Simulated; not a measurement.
# Sr6P8, r2SCAN: a self-consistent calculation at fixed positions

Program: an electronic-structure code (development build), plane waves with its own PAW datasets. The cell matches entry 1537249 of the Crystallography Open Database, at 0.984 times its volume per atom.

## Input

Lengths are in Å, energies in eV and positions fractional. Keys for the starting density, mixing and convergence are left out.

```yaml
crystal:
  lattice:
    - [0.0, 8.63895644, 2.90368793]
    - [7.11127545, 0.0, 2.90368793]
    - [7.11127545, 8.63895644, 0.0]
  atoms:
    - { symbol: Sr, position: [0.25, 0.25, 0.75] }
    - { symbol: Sr, position: [0.5, 0.5, 0.0] }
    - { symbol: P, position: [0.6734, 0.8348, 0.3276] }
    - { symbol: P, position: [0.8348, 0.6734, 0.1642] }
    - { symbol: P, position: [0.0858, 0.9224, 0.4152] }
    - { symbol: P, position: [0.9224, 0.0858, 0.5766] }
    - { symbol: Sr, position: [0.831, 0.1616, 0.333] }
    - { symbol: Sr, position: [0.1616, 0.831, 0.6744] }
    - { symbol: Sr, position: [0.5756, 0.917, 0.0884] }
    - { symbol: Sr, position: [0.917, 0.5756, 0.419] }
    - { symbol: P, position: [0.5923, 0.4301, 0.2539] }
    - { symbol: P, position: [0.4301, 0.5923, 0.7237] }
    - { symbol: P, position: [0.5263, 0.9961, 0.8199] }
    - { symbol: P, position: [0.9961, 0.5263, 0.6577] }
kpoints:
  mp_grid: { grid: [4, 4, 4], shift: [0.0, 0.5, 0.5] }
magnetization:
  spin_polarized: false
scf:
  occupations: { method: fermi_dirac }
hamiltonian:
  pseudopotentials: { kind: paw }
  xc: r2scan
basis:
  ecutwfc: 500
```

## Result

- Free energy: -27420.0592 eV per cell, -1958.5757 eV per atom (its zero depends on the PAW datasets)
- Energy extrapolated to zero smearing: -27420.0582 eV per cell
- Valence electrons: 100
- k-points at the start of the run: 15
- Spin: not polarised

Electrons near each atom are the smooth valence density's integral over a sphere (radii in Å: Sr 1.40, P 1.39). The spheres may overlap, only waves up to 11 Å⁻¹ are summed, and the values aren't ionic charges.

| Atom | Electrons |
|---|---|
| Sr 1 | 8.07 |
| Sr 2 | 8.07 |
| P 3 | 4.72 |
| P 4 | 4.72 |
| P 5 | 4.72 |
| P 6 | 4.72 |
| Sr 7 | 8.07 |
| Sr 8 | 8.07 |
| Sr 9 | 8.07 |
| Sr 10 | 8.07 |
| P 11 | 4.62 |
| P 12 | 4.62 |
| P 13 | 4.62 |
| P 14 | 4.62 |

Long-wave Fourier components of the smooth valence density, as its integral over the cell times exp(-iG·r), in electrons:

| h k l | d, Å | Re | Im |
|---|---|---|---|
| 1 1 2 | 5.490 | 3.80 | 0.00 |
| 1 -1 0 | 5.490 | 3.80 | 0.00 |
| 0 1 0 | 5.134 | -0.06 | 7.11 |
| 0 0 1 | 5.134 | -7.11 | 0.06 |
| 1 0 0 | 5.134 | -0.06 | 7.11 |
| 1 1 1 | 5.134 | -7.11 | -0.06 |
| 2 0 2 | 4.319 | 8.64 | 0.00 |
| 1 0 2 | 3.930 | -7.96 | 8.93 |
| 1 -1 1 | 3.930 | 8.93 | 7.96 |
| 2 0 1 | 3.930 | 8.93 | -7.96 |
| 2 1 2 | 3.930 | -7.96 | -8.93 |
| 2 1 3 | 3.692 | -9.73 | 0.00 |
| 2 -1 1 | 3.692 | 9.73 | 0.00 |
| 0 2 1 | 3.592 | 3.55 | 3.94 |

This state isn't known to be the ground state.
